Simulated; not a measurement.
# Zr5Rh3S2Ge2, PBE: a self-consistent calculation at fixed positions

Program: an electronic-structure code (development build), plane waves with its own PAW datasets. The cell is a stack of two films. It was generated, and needn't be a real material.

## Input

Lengths are in Å, energies in eV and positions fractional. Keys for the starting density, mixing and convergence are left out.

```yaml
crystal:
  lattice:
    - [3.355759, 0.027451, -0.003027]
    - [0.027451, 3.465743, -0.018182]
    - [-0.016302, -0.097911, 18.235418]
  atoms:
    - { symbol: Zr, position: [0.722111, 0.779045, 0.115273] }
    - { symbol: Zr, position: [0.719904, 0.725179, 0.27623] }
    - { symbol: Zr, position: [0.736866, 0.762255, 0.444993] }
    - { symbol: Rh, position: [0.251799, 0.258327, 0.039388] }
    - { symbol: Rh, position: [0.256895, 0.242668, 0.202358] }
    - { symbol: Rh, position: [0.244256, 0.240487, 0.360018] }
    - { symbol: Zr, position: [0.163487, 0.338343, 0.565426] }
    - { symbol: Zr, position: [0.756785, 0.914748, 0.791361] }
    - { symbol: S, position: [0.224869, 0.41296, 0.728634] }
    - { symbol: S, position: [0.727843, 0.92332, 0.619441] }
    - { symbol: Ge, position: [0.223224, 0.83079, 0.915469] }
    - { symbol: Ge, position: [0.755199, 0.355778, 0.912534] }
kpoints:
  mp_grid: { grid: [5, 5, 1], shift: [0.5, 0.0, 0.5] }
magnetization:
  spin_polarized: false
scf:
  occupations: { method: fermi_dirac }
  lower_state_search: "off"
hamiltonian:
  pseudopotentials: { kind: paw }
  xc: pbe
basis:
  ecutwfc: 420
```

## Result

- Free energy: -50529.7938 eV per cell, -4210.8162 eV per atom (its zero depends on the PAW datasets)
- Energy extrapolated to zero smearing: -50529.6671 eV per cell
- Valence electrons: 151
- k-points at the start of the run: 13
- Spin: not polarised

Electrons near each atom are the smooth valence density's integral over a sphere (radii in Å: Zr 1.40, Rh 1.40, S 1.32, Ge 1.40). The spheres may overlap, only waves up to 11 Å⁻¹ are summed, and the values aren't ionic charges.

| Atom | Electrons |
|---|---|
| Zr 1 | 10.10 |
| Zr 2 | 10.22 |
| Zr 3 | 10.02 |
| Rh 4 | 16.26 |
| Rh 5 | 16.45 |
| Rh 6 | 16.34 |
| Zr 7 | 10.23 |
| Zr 8 | 10.13 |
| S 9 | 5.45 |
| S 10 | 5.57 |
| Ge 11 | 13.46 |
| Ge 12 | 13.45 |

Long-wave Fourier components of the smooth valence density, as its integral over the cell times exp(-iG·r), in electrons:

| h k l | d, Å | Re | Im |
|---|---|---|---|
| 0 0 1 | 18.235 | 17.2 | -16.3 |
| 0 0 2 | 9.117 | 2.87 | 12.7 |
| 0 0 3 | 6.078 | 0.11 | 10.6 |
| 0 0 4 | 4.559 | -9.96 | 2.30 |
| 0 0 5 | 3.647 | 1.19 | 8.48 |
| 0 1 0 | 3.465 | 2.42 | -17.1 |
| 0 1 -1 | 3.411 | 12.4 | -5.41 |
| 0 1 1 | 3.398 | -8.99 | -1.86 |
| 1 0 0 | 3.355 | 2.69 | -14.3 |
| 1 0 -1 | 3.301 | 11.5 | -9.82 |
| 1 0 1 | 3.299 | -15.1 | 0.74 |
| 0 1 -2 | 3.251 | 1.40 | -4.61 |
| 0 1 2 | 3.228 | -10.3 | -1.63 |
| 1 0 -2 | 3.151 | 9.05 | -6.08 |

This state isn't known to be the ground state.
